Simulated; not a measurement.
# PdCoO2, PBE: a self-consistent calculation at fixed positions

Program: an electronic-structure code (development build), plane waves with its own PAW datasets. The cell is strained, with displaced atoms. It was generated, and needn't be a real material.

## Input

Lengths are in Å, energies in eV and positions fractional. Keys for the starting density, mixing and convergence are left out.

```yaml
crystal:
  lattice:
    - [1.335402, 2.449571, -0.059532]
    - [-1.433301, 2.506093, -0.032751]
    - [-0.023471, -1.763503, 6.027895]
  atoms:
    - { symbol: Pd, position: [0.980566, 0.013637, 0.015891] }
    - { symbol: Co, position: [0.507676, 0.445356, 0.501989] }
    - { symbol: O, position: [0.026928, 0.19353, 0.358209] }
    - { symbol: O, position: [0.91772, 0.929589, 0.664561] }
kpoints:
  mp_grid: { grid: [8, 7, 3], shift: [0.0, 0.5, 0.5] }
magnetization:
  spin_polarized: false
scf:
  occupations: { method: gaussian, width: 0.1587 }
hamiltonian:
  pseudopotentials: { kind: paw }
  xc: pbe
basis:
  ecutwfc: 420
```

## Result

- Free energy: -13230.6659 eV per cell, -3307.6665 eV per atom (its zero depends on the PAW datasets)
- Energy extrapolated to zero smearing: -13230.6500 eV per cell
- Valence electrons: 47
- k-points at the start of the run: 85
- Spin: not polarised

Electrons near each atom are the smooth valence density's integral over a sphere (radii in Å: Pd 1.40, Co 1.39, O 0.95). The spheres may overlap, only waves up to 11 Å⁻¹ are summed, and the values aren't ionic charges.

| Atom | Electrons |
|---|---|
| Pd 1 | 17.27 |
| Co 2 | 19.00 |
| O 3 | 5.87 |
| O 4 | 5.76 |

Long-wave Fourier components of the smooth valence density, as its integral over the cell times exp(-iG·r), in electrons:

| h k l | d, Å | Re | Im |
|---|---|---|---|
| 0 0 1 | 5.993 | -5.92 | -0.93 |
| 0 0 2 | 2.997 | 20.9 | -2.21 |
| 1 1 -1 | 2.465 | 2.87 | -2.65 |
| 0 1 0 | 2.435 | 3.74 | -6.47 |
| 0 1 -1 | 2.372 | 20.9 | 3.42 |
| 1 1 0 | 2.364 | 22.3 | 2.88 |
| 1 0 0 | 2.343 | 4.88 | 2.81 |
| 1 0 -1 | 2.316 | 17.7 | 1.15 |
| 1 1 -2 | 2.204 | 11.3 | 5.74 |
| 0 1 1 | 2.156 | 11.8 | 4.71 |
| 1 0 1 | 2.069 | 12.5 | -0.98 |
| 0 1 -2 | 2.030 | -7.01 | -1.26 |
| 1 0 -2 | 2.014 | -6.16 | 1.39 |
| 1 1 1 | 2.004 | -7.44 | -1.51 |

This state isn't known to be the ground state.
